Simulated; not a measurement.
# Eu3P2O8, PBE: a self-consistent calculation at fixed positions

Program: an electronic-structure code (development build), plane waves with its own PAW datasets. The cell is a known structure type with other elements put in, then strained and with its atoms displaced. It was generated, and needn't be a real material.

## Input

Lengths are in Å, energies in eV and positions fractional. Keys for the starting density, mixing and convergence are left out.

```yaml
crystal:
  lattice:
    - [5.497917, -0.006356, 0.009125]
    - [-2.754463, 4.74687, 0.015924]
    - [-2.73997, 1.612468, 6.529064]
  atoms:
    - { symbol: Eu, position: [0.98645, 0.005535, 0.002645] }
    - { symbol: Eu, position: [0.220538, 0.788017, 0.621993] }
    - { symbol: Eu, position: [0.818907, 0.210312, 0.383342] }
    - { symbol: P, position: [0.401621, 0.598439, 0.218613] }
    - { symbol: P, position: [0.591355, 0.450606, 0.765099] }
    - { symbol: O, position: [0.335937, 0.692451, 0.966628] }
    - { symbol: O, position: [0.674327, 0.324758, 0.028188] }
    - { symbol: O, position: [0.274474, 0.249496, 0.297799] }
    - { symbol: O, position: [0.731339, 0.702521, 0.318375] }
    - { symbol: O, position: [0.299651, 0.758016, 0.301505] }
    - { symbol: O, position: [0.258915, 0.258564, 0.702902] }
    - { symbol: O, position: [0.742449, 0.764615, 0.692989] }
    - { symbol: O, position: [0.72747, 0.276909, 0.708824] }
kpoints:
  mp_grid: { grid: [4, 4, 3], shift: [0.0, 0.0, 0.5] }
magnetization:
  spin_polarized: false
scf:
  occupations: { method: fermi_dirac }
  lower_state_search: "off"
hamiltonian:
  pseudopotentials: { kind: paw }
  xc: pbe
basis:
  ecutwfc: 420
```

## Result

- Free energy: -32343.7605 eV per cell, -2487.9816 eV per atom (its zero depends on the PAW datasets)
- Energy extrapolated to zero smearing: -32342.6325 eV per cell
- Valence electrons: 109
- k-points at the start of the run: 26
- Spin: not polarised

Electrons near each atom are the smooth valence density's integral over a sphere (radii in Å: Eu 1.40, P 1.39, O 0.95). The spheres may overlap, only waves up to 11 Å⁻¹ are summed, and the values aren't ionic charges.

| Atom | Electrons |
|---|---|
| Eu 1 | 14.74 |
| Eu 2 | 14.86 |
| Eu 3 | 14.82 |
| P 4 | 8.55 |
| P 5 | 8.67 |
| O 6 | 5.78 |
| O 7 | 5.71 |
| O 8 | 5.81 |
| O 9 | 5.87 |
| O 10 | 5.82 |
| O 11 | 5.85 |
| O 12 | 5.97 |
| O 13 | 5.75 |

Long-wave Fourier components of the smooth valence density, as the integral over the cell of the density times exp(-iG·r), in electrons:

| h k l | d, Å | Re | Im |
|---|---|---|---|
| 0 0 1 | 6.527 | -5.46 | 0.62 |
| 1 -1 -1 | 4.628 | 5.45 | 0.59 |
| 1 0 0 | 4.626 | 6.10 | 0.47 |
| 0 1 0 | 4.601 | 7.55 | 0.33 |
| 0 1 1 | 4.283 | -2.36 | -1.10 |
| 1 -1 0 | 4.280 | -1.73 | 3.20 |
| 1 0 -1 | 4.263 | -2.41 | 1.57 |
| 1 0 1 | 3.422 | 6.39 | 0.15 |
| 1 -1 -2 | 3.416 | 8.36 | 1.50 |
| 0 1 -1 | 3.392 | 8.58 | -0.85 |
| 0 0 2 | 3.263 | -5.02 | 0.55 |
| 0 1 2 | 3.033 | 21.7 | -0.33 |
| 1 -1 1 | 3.022 | 21.7 | -1.00 |
| 1 0 -2 | 3.011 | 23.1 | 1.35 |

This state isn't known to be the ground state. Spin polarisation was switched off, and a magnetic state may lie much lower.
